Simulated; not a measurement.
# Tb3InN, a composed functional: a self-consistent calculation at fixed positions

Program: an electronic-structure code (development build), plane waves with its own PAW datasets. The cell is strained, with displaced atoms. It was generated, and needn't be a real material.

## Input

Lengths are in Å, energies in eV and positions fractional. Keys for the starting density, mixing and convergence are left out.

```yaml
crystal:
  lattice:
    - [4.917386, 0.020325, -0.018617]
    - [0.020325, 4.902078, -0.020381]
    - [-0.018617, -0.020381, 4.893199]
  atoms:
    - { symbol: Tb, position: [0.488409, 0.467117, 0.056396] }
    - { symbol: Tb, position: [0.031645, 0.500892, 0.502001] }
    - { symbol: Tb, position: [0.526868, 0.036085, 0.491905] }
    - { symbol: In, position: [0.982011, 0.996448, 0.983151] }
    - { symbol: "N", position: [0.509687, 0.462838, 0.503278] }
kpoints:
  mp_grid: { grid: [4, 4, 4], shift: [0.5, 0.5, 0.0] }
magnetization:
  spin_polarized: false
scf:
  occupations: { method: fermi_dirac }
  lower_state_search: "off"
hamiltonian:
  pseudopotentials: { kind: paw }
  xc: { exchange: { pbe: 0.67, slater: 0.33 }, correlation: pbe }
basis:
  ecutwfc: 420
```

## Result

- Free energy: -35449.8101 eV per cell, -7089.9620 eV per atom (its zero depends on the PAW datasets)
- Energy extrapolated to zero smearing: -35448.6647 eV per cell
- Valence electrons: 75
- k-points at the start of the run: 32
- Spin: not polarised

Electrons near each atom are the smooth valence density's integral over a sphere (radii in Å: Tb 1.40, In 1.40, N 1.02). The spheres may overlap, only waves up to 11 Å⁻¹ are summed, and the values aren't ionic charges.

| Atom | Electrons |
|---|---|
| Tb 1 | 17.01 |
| Tb 2 | 16.92 |
| Tb 3 | 17.08 |
| In 4 | 11.50 |
| N 5 | 4.88 |

Long-wave Fourier components of the smooth valence density, as its integral over the cell times exp(-iG·r), in electrons:

| h k l | d, Å | Re | Im |
|---|---|---|---|
| 1 0 0 | 4.917 | -9.45 | -0.13 |
| 0 1 0 | 4.902 | -9.26 | -7.36 |
| 0 0 1 | 4.893 | -10.3 | -4.75 |
| 1 1 0 | 3.486 | 0.15 | 13.0 |
| 1 0 -1 | 3.482 | 0.62 | -5.87 |
| 0 1 -1 | 3.477 | 1.85 | -2.96 |
| 1 -1 0 | 3.457 | -0.54 | -0.36 |
| 1 0 1 | 3.455 | 0.01 | 6.33 |
| 0 1 1 | 3.449 | -0.34 | 5.87 |
| 1 1 -1 | 2.854 | 34.0 | -0.78 |
| 1 -1 1 | 2.824 | 35.5 | -3.86 |
| 1 1 1 | 2.824 | 36.0 | -5.81 |
| 1 -1 -1 | 2.823 | 36.7 | 1.33 |
| 2 0 0 | 2.459 | 36.8 | -4.57 |

This state isn't known to be the ground state.
